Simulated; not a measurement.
# PrCa15O16, PBE: a self-consistent calculation at fixed positions

Program: an electronic-structure code (development build), plane waves with its own PAW datasets. The cell is a crystal's, with a point defect. It was generated, and needn't be a real material.

## Input

Lengths are in Å, energies in eV and positions fractional. Keys for the starting density, mixing and convergence are left out.

```yaml
crystal:
  lattice:
    - [-4.84191347, 4.84191347, 4.84191347]
    - [4.84191347, -4.84191347, 4.84191347]
    - [4.84191347, 4.84191347, -4.84191347]
  atoms:
    - { symbol: Pr, position: [0.0, 0.0, 0.0], spin: 1.0 }
    - { symbol: Ca, position: [0.0, 0.25, 0.75] }
    - { symbol: Ca, position: [0.0, 0.5, 0.5] }
    - { symbol: Ca, position: [0.0, 0.75, 0.25] }
    - { symbol: Ca, position: [0.25, 0.0, 0.75] }
    - { symbol: Ca, position: [0.25, 0.25, 0.5] }
    - { symbol: Ca, position: [0.25, 0.5, 0.25] }
    - { symbol: Ca, position: [0.25, 0.75, 0.0] }
    - { symbol: Ca, position: [0.5, 0.0, 0.5] }
    - { symbol: Ca, position: [0.5, 0.25, 0.25] }
    - { symbol: Ca, position: [0.5, 0.5, 0.0] }
    - { symbol: Ca, position: [0.5, 0.75, 0.75] }
    - { symbol: Ca, position: [0.75, 0.0, 0.25] }
    - { symbol: Ca, position: [0.75, 0.25, 0.0] }
    - { symbol: Ca, position: [0.75, 0.5, 0.75] }
    - { symbol: Ca, position: [0.75, 0.75, 0.5] }
    - { symbol: O, position: [0.5, 0.5, 0.5] }
    - { symbol: O, position: [0.5, 0.75, 0.25] }
    - { symbol: O, position: [0.5, 0.0, 0.0] }
    - { symbol: O, position: [0.5, 0.25, 0.75] }
    - { symbol: O, position: [0.75, 0.5, 0.25] }
    - { symbol: O, position: [0.736009144, 0.736009144, 0.0] }
    - { symbol: O, position: [0.736009144, 0.0, 0.736009144] }
    - { symbol: O, position: [0.75, 0.25, 0.5] }
    - { symbol: O, position: [0.0, 0.5, 0.0] }
    - { symbol: O, position: [0.0, 0.736009144, 0.736009144] }
    - { symbol: O, position: [0.0, 0.0, 0.5] }
    - { symbol: O, position: [0.0, 0.263990856, 0.263990856] }
    - { symbol: O, position: [0.25, 0.5, 0.75] }
    - { symbol: O, position: [0.25, 0.75, 0.5] }
    - { symbol: O, position: [0.263990856, 0.0, 0.263990856] }
    - { symbol: O, position: [0.263990856, 0.263990856, 0.0] }
kpoints:
  mp_grid: { grid: [3, 3, 3], shift: [0.0, 0.0, 0.0] }
magnetization:
  spin_polarized: true
scf:
  occupations: { method: fermi_dirac, width: 0.0279 }
hamiltonian:
  pseudopotentials: { kind: paw }
  xc: pbe
basis:
  ecutwfc: 420
total_charge: 2
```

## Result

- Free energy: -43338.7951 eV per cell, -1354.3373 eV per atom (its zero depends on the PAW datasets)
- Energy extrapolated to zero smearing: -43338.7864 eV per cell
- Valence electrons: 257
- k-points at the start of the run: 4
- Spin: collinear

Electrons near each atom are the smooth valence density's integral over a sphere (radii in Å: Pr 1.40, Ca 1.40, O 0.95). The spheres may overlap, only waves up to 11 Å⁻¹ are summed, and the values aren't ionic charges. The spin moments are the program's own, from other spheres that don't overlap.

| Atom | Electrons | Spin moment, μB |
|---|---|---|
| Pr 1 | 10.31 | 1.53 |
| Ca 2 | 8.61 | 0.00 |
| Ca 3 | 8.67 | 0.00 |
| Ca 4 | 8.61 | 0.00 |
| Ca 5 | 8.61 | 0.00 |
| Ca 6 | 8.61 | 0.00 |
| Ca 7 | 8.61 | 0.00 |
| Ca 8 | 8.61 | 0.00 |
| Ca 9 | 8.67 | 0.00 |
| Ca 10 | 8.61 | 0.00 |
| Ca 11 | 8.67 | 0.00 |
| Ca 12 | 8.61 | 0.00 |
| Ca 13 | 8.61 | 0.00 |
| Ca 14 | 8.61 | 0.00 |
| Ca 15 | 8.61 | 0.00 |
| Ca 16 | 8.61 | 0.00 |
| O 17 | 5.63 | 0.00 |
| O 18 | 5.63 | -0.03 |
| O 19 | 5.63 | 0.00 |
| O 20 | 5.63 | -0.03 |
| O 21 | 5.63 | -0.03 |
| O 22 | 5.63 | -0.06 |
| O 23 | 5.63 | -0.06 |
| O 24 | 5.63 | -0.03 |
| O 25 | 5.63 | 0.00 |
| O 26 | 5.63 | -0.06 |
| O 27 | 5.63 | 0.00 |
| O 28 | 5.63 | -0.06 |
| O 29 | 5.63 | -0.03 |
| O 30 | 5.63 | -0.03 |
| O 31 | 5.63 | -0.06 |
| O 32 | 5.63 | -0.06 |

Long-wave Fourier components of the smooth valence density, as its integral over the cell times exp(-iG·r), in electrons:

| h k l | d, Å | Re | Im |
|---|---|---|---|
| 0 0 1 | 6.848 | -0.24 | 0.00 |
| 0 1 0 | 6.848 | -0.24 | 0.00 |
| 0 1 -1 | 6.848 | -0.24 | 0.00 |
| 1 0 0 | 6.848 | -0.24 | 0.00 |
| 1 0 -1 | 6.848 | -0.24 | 0.00 |
| 1 -1 0 | 6.848 | -0.24 | 0.00 |
| 1 1 -1 | 4.842 | 1.29 | 0.00 |
| 1 -1 1 | 4.842 | 1.29 | 0.00 |
| 1 -1 -1 | 4.842 | 1.29 | 0.00 |
| 0 2 -1 | 3.953 | -0.83 | 0.00 |
| 1 1 0 | 3.953 | -0.83 | 0.00 |
| 1 1 -2 | 3.953 | -0.83 | 0.00 |
| 2 0 -1 | 3.953 | -0.83 | 0.00 |
| 0 1 1 | 3.953 | -0.83 | 0.00 |

This state isn't known to be the ground state. An open f shell has many self-consistent states, and a run often ends in a higher one.
